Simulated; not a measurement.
# Hf8Zn16, a composed functional: a self-consistent calculation at fixed positions

Program: an electronic-structure code (development build), plane waves with its own PAW datasets. The cell is strained, with displaced atoms. It was generated, and needn't be a real material.

## Input

Lengths are in Å, energies in eV and positions fractional. Keys for the starting density, mixing and convergence are left out.

```yaml
crystal:
  lattice:
    - [-7.485572, -0.078937, -0.001546]
    - [0.001546, -0.139543, 7.353405]
    - [3.822496, 7.511013, 3.537933]
  atoms:
    - { symbol: Hf, position: [0.008128, 0.036682, 0.990318] }
    - { symbol: Hf, position: [0.484141, 0.505673, 0.983081] }
    - { symbol: Hf, position: [0.726788, 0.749407, 0.499817] }
    - { symbol: Hf, position: [0.23236, 0.259491, 0.478294] }
    - { symbol: Hf, position: [0.888345, 0.11387, 0.266414] }
    - { symbol: Hf, position: [0.39305, 0.616965, 0.269526] }
    - { symbol: Hf, position: [0.631664, 0.873639, 0.74372] }
    - { symbol: Hf, position: [0.12701, 0.341181, 0.779197] }
    - { symbol: Zn, position: [0.67788, 0.289282, 0.630069] }
    - { symbol: Zn, position: [0.169153, 0.82695, 0.589338] }
    - { symbol: Zn, position: [0.928852, 0.568686, 0.11841] }
    - { symbol: Zn, position: [0.403048, 0.040368, 0.099557] }
    - { symbol: Zn, position: [0.817152, 0.456626, 0.868184] }
    - { symbol: Zn, position: [0.310572, 0.908701, 0.894835] }
    - { symbol: Zn, position: [0.558448, 0.202283, 0.368205] }
    - { symbol: Zn, position: [0.062764, 0.682419, 0.368304] }
    - { symbol: Zn, position: [0.814833, 0.453543, 0.375505] }
    - { symbol: Zn, position: [0.317922, 0.943995, 0.358378] }
    - { symbol: Zn, position: [0.595667, 0.188499, 0.888771] }
    - { symbol: Zn, position: [0.082374, 0.685462, 0.882708] }
    - { symbol: Zn, position: [0.942291, 0.044498, 0.628796] }
    - { symbol: Zn, position: [0.45301, 0.560115, 0.625867] }
    - { symbol: Zn, position: [0.705935, 0.78983, 0.133653] }
    - { symbol: Zn, position: [0.181872, 0.296826, 0.133216] }
kpoints:
  mp_grid: { grid: [3, 3, 3], shift: [0.5, 0.0, 0.0] }
magnetization:
  spin_polarized: false
scf:
  occupations: { method: fermi_dirac, width: 0.017 }
  lower_state_search: "off"
hamiltonian:
  pseudopotentials: { kind: paw }
  xc: { exchange: { slater: 0.6, pbe: 0.4 }, correlation: lda }
basis:
  ecutwfc: 420
```

## Result

- Free energy: -177485.0847 eV per cell, -7395.2119 eV per atom (its zero depends on the PAW datasets)
- Energy extrapolated to zero smearing: -177485.0690 eV per cell
- Valence electrons: 400
- k-points at the start of the run: 14
- Spin: not polarised

Electrons near each atom are the smooth valence density's integral over a sphere (radii in Å: Hf 1.40, Zn 1.40). The spheres may overlap, only waves up to 11 Å⁻¹ are summed, and the values aren't ionic charges.

| Atom | Electrons |
|---|---|
| Hf 1 | 24.02 |
| Hf 2 | 23.86 |
| Hf 3 | 23.94 |
| Hf 4 | 23.90 |
| Hf 5 | 23.92 |
| Hf 6 | 23.94 |
| Hf 7 | 23.90 |
| Hf 8 | 23.94 |
| Zn 9 | 11.49 |
| Zn 10 | 11.44 |
| Zn 11 | 11.50 |
| Zn 12 | 11.60 |
| Zn 13 | 11.56 |
| Zn 14 | 11.54 |
| Zn 15 | 11.43 |
| Zn 16 | 11.50 |
| Zn 17 | 11.46 |
| Zn 18 | 11.55 |
| Zn 19 | 11.39 |
| Zn 20 | 11.46 |
| Zn 21 | 11.46 |
| Zn 22 | 11.46 |
| Zn 23 | 11.49 |
| Zn 24 | 11.56 |

Long-wave Fourier components of the smooth valence density, as its integral over the cell times exp(-iG·r), in electrons:

| h k l | d, Å | Re | Im |
|---|---|---|---|
| 0 0 1 | 7.536 | 0.75 | -3.25 |
| 1 0 -1 | 6.760 | 13.1 | -6.67 |
| 0 1 0 | 6.706 | 1.89 | -2.03 |
| 1 0 0 | 6.648 | 2.70 | -2.23 |
| 0 1 1 | 6.511 | 0.81 | -4.67 |
| 1 -1 -1 | 5.247 | 0.30 | 0.50 |
| 1 1 0 | 5.241 | 2.52 | -17.8 |
| 1 1 -1 | 4.389 | 24.7 | 13.4 |
| 1 -1 0 | 4.330 | 43.8 | 35.7 |
| 1 -1 -2 | 4.282 | 30.1 | -26.7 |
| 0 1 -1 | 4.222 | -3.18 | -8.86 |
| 1 1 1 | 4.222 | 18.6 | -25.6 |
| 1 0 -2 | 4.213 | -14.0 | -13.8 |
| 1 0 1 | 4.131 | -2.76 | -9.57 |

This state isn't known to be the ground state.
